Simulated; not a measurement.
# Zn2C2O6, PBE: a self-consistent calculation at fixed positions

Program: an electronic-structure code (development build), plane waves with its own PAW datasets. The cell is strained, with displaced atoms. It was generated, and needn't be a real material.

## Input

Lengths are in Å, energies in eV and positions fractional. Keys for the starting density, mixing and convergence are left out.

```yaml
crystal:
  lattice:
    - [4.513936, 0.008361, -0.014295]
    - [-2.249727, 3.913539, 0.006539]
    - [-2.269941, 1.300971, 4.862446]
  atoms:
    - { symbol: Zn, position: [0.986688, 0.997739, 0.978845] }
    - { symbol: Zn, position: [0.526221, 0.530089, 0.5005] }
    - { symbol: C, position: [0.258661, 0.749515, 0.773992] }
    - { symbol: C, position: [0.769112, 0.237188, 0.252547] }
    - { symbol: O, position: [0.539441, 0.698664, 0.782964] }
    - { symbol: O, position: [0.22466, 0.01723, 0.750391] }
    - { symbol: O, position: [0.949503, 0.471789, 0.761624] }
    - { symbol: O, position: [0.460613, 0.272532, 0.235711] }
    - { symbol: O, position: [0.748752, 0.981368, 0.226317] }
    - { symbol: O, position: [0.032071, 0.560967, 0.256537] }
kpoints:
  mp_grid: { grid: [5, 5, 4], shift: [0.0, 0.0, 0.0] }
magnetization:
  spin_polarized: false
scf:
  occupations: { method: fermi_dirac, width: 0.0533 }
  lower_state_search: "off"
hamiltonian:
  pseudopotentials: { kind: paw }
  xc: pbe
basis:
  ecutwfc: 420
```

## Result

- Free energy: -10541.0434 eV per cell, -1054.1043 eV per atom (its zero depends on the PAW datasets)
- Energy extrapolated to zero smearing: -10541.0434 eV per cell
- Valence electrons: 68
- k-points at the start of the run: 51
- Spin: not polarised

Electrons near each atom are the smooth valence density's integral over a sphere (radii in Å: Zn 1.40, C 1.06, O 0.95). The spheres may overlap, only waves up to 11 Å⁻¹ are summed, and the values aren't ionic charges.

| Atom | Electrons |
|---|---|
| Zn 1 | 12.13 |
| Zn 2 | 11.83 |
| C 3 | 5.68 |
| C 4 | 5.76 |
| O 5 | 5.91 |
| O 6 | 6.08 |
| O 7 | 5.98 |
| O 8 | 5.82 |
| O 9 | 6.18 |
| O 10 | 5.92 |

Long-wave Fourier components of the smooth valence density, as the integral over the cell of the density times exp(-iG·r), in electrons:

| h k l | d, Å | Re | Im |
|---|---|---|---|
| 0 0 1 | 4.855 | 2.89 | 1.25 |
| 0 1 0 | 3.784 | -1.63 | 2.67 |
| 1 0 0 | 3.778 | 0.96 | 2.88 |
| 1 -1 -1 | 3.777 | -0.73 | -1.16 |
| 1 0 -1 | 3.458 | 7.37 | -1.64 |
| 0 1 1 | 3.450 | 7.82 | -0.77 |
| 1 -1 0 | 3.434 | 10.1 | -0.45 |
| 1 -1 -2 | 2.670 | 22.7 | 1.19 |
| 0 1 -1 | 2.668 | 23.8 | -0.72 |
| 1 0 1 | 2.660 | 21.8 | 1.30 |
| 0 0 2 | 2.428 | -10.6 | 3.05 |
| 1 0 -2 | 2.344 | -1.82 | -0.48 |
| 0 1 2 | 2.337 | -1.20 | 0.92 |
| 1 -1 1 | 2.329 | 1.02 | 3.26 |

This state isn't known to be the ground state.
